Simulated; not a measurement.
# TlS2Nb, PBE with spin-orbit coupling: a self-consistent calculation at fixed positions

Program: an electronic-structure code (development build), plane waves with its own PAW datasets. The cell is a known structure type with other elements put in, at an estimated volume. It was generated, and needn't be a real material.

## Input

Lengths are in Å, energies in eV and positions fractional. Keys for the starting density, mixing and convergence are left out.

```yaml
crystal:
  lattice:
    - [3.63188531, 0.0, 0.0]
    - [-1.81594266, 3.14530747, 0.0]
    - [-1.81594266, 1.04843245, 7.50056274]
  atoms:
    - { symbol: Tl, position: [0.1667, 0.8333, 0.5001] }
    - { symbol: S, position: [0.39, 0.61, 0.17] }
    - { symbol: Nb, position: [0.0, 0.0, 0.0], spin: 1, spin_axis: [-0.23317, 0.13462, 0.96307] }
    - { symbol: S, position: [0.61, 0.39, 0.83] }
kpoints:
  mp_grid: { grid: [6, 6, 3], shift: [0.0, 0.0, 0.0] }
magnetization:
  noncollinear: true
  spin_orbit: true
scf:
  occupations: { method: fermi_dirac }
hamiltonian:
  pseudopotentials: { kind: paw_fr }
  xc: pbe
basis:
  ecutwfc: 420
```

## Result

- Free energy: -17839.9819 eV per cell, -4459.9955 eV per atom (its zero depends on the PAW datasets)
- Energy extrapolated to zero smearing: -17839.9449 eV per cell
- Valence electrons: 38
- k-points at the start of the run: 57
- Spin: spinor wavefunctions, with every site's spin moment under 0.01 μB

Electrons near each atom are the smooth valence density's integral over a sphere (radii in Å: Tl 1.40, S 1.32, Nb 1.40). The spheres may overlap, only waves up to 11 Å⁻¹ are summed, and the values aren't ionic charges.

| Atom | Electrons |
|---|---|
| Tl 1 | 11.18 |
| S 2 | 5.53 |
| Nb 3 | 11.50 |
| S 4 | 5.54 |

Long-wave Fourier components of the smooth valence density, as its integral over the cell times exp(-iG·r), in electrons:

| h k l | d, Å | Re | Im |
|---|---|---|---|
| 0 0 1 | 7.501 | 5.04 | 0.01 |
| 0 0 2 | 3.750 | 12.9 | -0.01 |
| 0 1 0 | 3.115 | 6.29 | 6.21 |
| 1 0 0 | 3.115 | 6.29 | -6.21 |
| 1 -1 -1 | 3.115 | 6.29 | 6.21 |
| 1 0 -1 | 3.029 | 4.36 | 6.04 |
| 0 1 1 | 3.029 | 4.36 | -6.04 |
| 1 -1 0 | 3.029 | 4.36 | -6.04 |
| 0 1 -1 | 2.745 | -1.19 | -5.41 |
| 1 0 1 | 2.745 | -1.19 | 5.41 |
| 1 -1 -2 | 2.745 | -1.19 | -5.41 |
| 1 0 -2 | 2.578 | 12.1 | -4.99 |
| 0 1 2 | 2.578 | 12.1 | 4.99 |
| 1 -1 1 | 2.578 | 12.1 | 4.99 |

This state isn't known to be the ground state.
